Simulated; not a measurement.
# ZrB5, PBE: a self-consistent calculation at fixed positions

Program: an electronic-structure code (development build), plane waves with its own PAW datasets. The cell is a known structure type with other elements put in, then strained and with its atoms displaced. It was generated, and needn't be a real material.

## Input

Lengths are in Å, energies in eV and positions fractional. Keys for the starting density, mixing and convergence are left out.

```yaml
crystal:
  lattice:
    - [2.233853, 3.869188, -0.000872]
    - [-2.220762, 3.86163, 0.005035]
    - [-0.003696, 0.001504, 2.802068]
  atoms:
    - { symbol: Zr, position: [0.989279, 0.016777, 0.016163] }
    - { symbol: B, position: [0.499542, 0.500645, 0.497433] }
    - { symbol: B, position: [0.481417, 0.01788, 0.511681] }
    - { symbol: B, position: [0.998833, 0.501245, 0.493345] }
    - { symbol: B, position: [0.348619, 0.317556, 0.003833] }
    - { symbol: B, position: [0.686891, 0.662664, 0.002] }
kpoints:
  mp_grid: { grid: [5, 5, 6], shift: [0.0, 0.0, 0.0] }
magnetization:
  spin_polarized: false
scf:
  occupations: { method: fermi_dirac }
  lower_state_search: "off"
hamiltonian:
  pseudopotentials: { kind: paw }
  xc: pbe
basis:
  ecutwfc: 420
```

## Result

- Free energy: -4960.5211 eV per cell, -826.7535 eV per atom (its zero depends on the PAW datasets)
- Energy extrapolated to zero smearing: -4960.5012 eV per cell
- Valence electrons: 27
- k-points at the start of the run: 76
- Spin: not polarised

Electrons near each atom are the smooth valence density's integral over a sphere (radii in Å: Zr 1.40, B 1.15). The spheres may overlap, only waves up to 11 Å⁻¹ are summed, and the values aren't ionic charges.

| Atom | Electrons |
|---|---|
| Zr 1 | 10.55 |
| B 2 | 3.04 |
| B 3 | 3.14 |
| B 4 | 3.11 |
| B 5 | 3.38 |
| B 6 | 3.29 |

Long-wave Fourier components of the smooth valence density, as its integral over the cell times exp(-iG·r), in electrons:

| h k l | d, Å | Re | Im |
|---|---|---|---|
| 1 1 0 | 3.865 | 3.76 | -0.20 |
| 1 0 0 | 3.865 | 4.01 | 0.54 |
| 0 1 0 | 3.854 | 4.01 | -1.13 |
| 0 0 1 | 2.802 | 4.36 | -0.60 |
| 1 0 -1 | 2.271 | 3.86 | 0.92 |
| 1 1 1 | 2.270 | 3.81 | -0.52 |
| 0 1 1 | 2.269 | 3.87 | -0.68 |
| 1 1 -1 | 2.268 | 3.82 | 0.33 |
| 1 0 1 | 2.267 | 3.91 | -0.02 |
| 0 1 -1 | 2.263 | 3.94 | -0.14 |
| 2 1 0 | 2.234 | 4.67 | -0.08 |
| 1 2 0 | 2.227 | 4.63 | -0.45 |
| 1 -1 0 | 2.227 | 4.60 | 0.16 |
| 2 2 0 | 1.933 | 3.79 | -0.19 |

This state isn't known to be the ground state.
